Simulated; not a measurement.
# EuSiSe4Li2, PBE: a self-consistent calculation at fixed positions

Program: an electronic-structure code (development build), plane waves with its own PAW datasets. The cell is a known structure type with other elements put in, then strained and with its atoms displaced. It was generated, and needn't be a real material.

## Input

Lengths are in Å, energies in eV and positions fractional. Keys for the starting density, mixing and convergence are left out.

```yaml
crystal:
  lattice:
    - [-3.270059, 3.379404, 3.902113]
    - [3.39994, -3.275228, 3.923973]
    - [3.256885, 3.262054, -3.813521]
  atoms:
    - { symbol: Eu, position: [0.972929, 0.976022, 0.977707] }
    - { symbol: Si, position: [0.515668, 0.493223, 0.017516] }
    - { symbol: Se, position: [0.460248, 0.475708, 0.615412] }
    - { symbol: Se, position: [0.52596, 0.126226, 0.974627] }
    - { symbol: Se, position: [0.872072, 0.87349, 0.376282] }
    - { symbol: Se, position: [0.149681, 0.543352, 0.979357] }
    - { symbol: Li, position: [0.750562, 0.252908, 0.533853] }
    - { symbol: Li, position: [0.235047, 0.745509, 0.515087] }
kpoints:
  mp_grid: { grid: [4, 4, 4], shift: [0.5, 0.5, 0.0] }
magnetization:
  spin_polarized: false
scf:
  occupations: { method: fermi_dirac }
  lower_state_search: "off"
hamiltonian:
  pseudopotentials: { kind: paw }
  xc: pbe
basis:
  ecutwfc: 420
```

## Result

- Free energy: -31689.7671 eV per cell, -3961.2209 eV per atom (its zero depends on the PAW datasets)
- Energy extrapolated to zero smearing: -31689.2963 eV per cell
- Valence electrons: 91
- k-points at the start of the run: 32
- Spin: not polarised

Electrons near each atom are the smooth valence density's integral over a sphere (radii in Å: Eu 1.40, Si 1.40, Se 1.40, Li 1.40). The spheres may overlap, only waves up to 11 Å⁻¹ are summed, and the values aren't ionic charges.

| Atom | Electrons |
|---|---|
| Eu 1 | 14.75 |
| Si 2 | 3.88 |
| Se 3 | 15.24 |
| Se 4 | 15.25 |
| Se 5 | 15.22 |
| Se 6 | 15.22 |
| Li 7 | 2.86 |
| Li 8 | 2.95 |

Long-wave Fourier components of the smooth valence density, as its integral over the cell times exp(-iG·r), in electrons:

| h k l | d, Å | Re | Im |
|---|---|---|---|
| 0 1 0 | 5.153 | 3.07 | 3.58 |
| 1 0 0 | 5.130 | 1.70 | 0.12 |
| 0 1 -1 | 4.996 | 1.08 | 4.31 |
| 1 0 -1 | 4.987 | -1.54 | 3.73 |
| 1 -1 0 | 4.711 | 16.0 | 1.59 |
| 0 0 1 | 4.689 | 17.5 | 5.67 |
| 1 1 -1 | 3.910 | -13.3 | 4.34 |
| 1 -1 -1 | 3.327 | -19.2 | 2.04 |
| 1 -1 1 | 3.320 | -20.3 | -2.70 |
| 1 1 0 | 3.068 | 13.8 | 38.2 |
| 0 2 -1 | 3.016 | 7.77 | -32.7 |
| 2 0 -1 | 3.002 | 8.05 | -30.7 |
| 1 1 -2 | 2.942 | 17.5 | 33.8 |
| 0 1 1 | 2.815 | 15.2 | -18.3 |

This state isn't known to be the ground state.
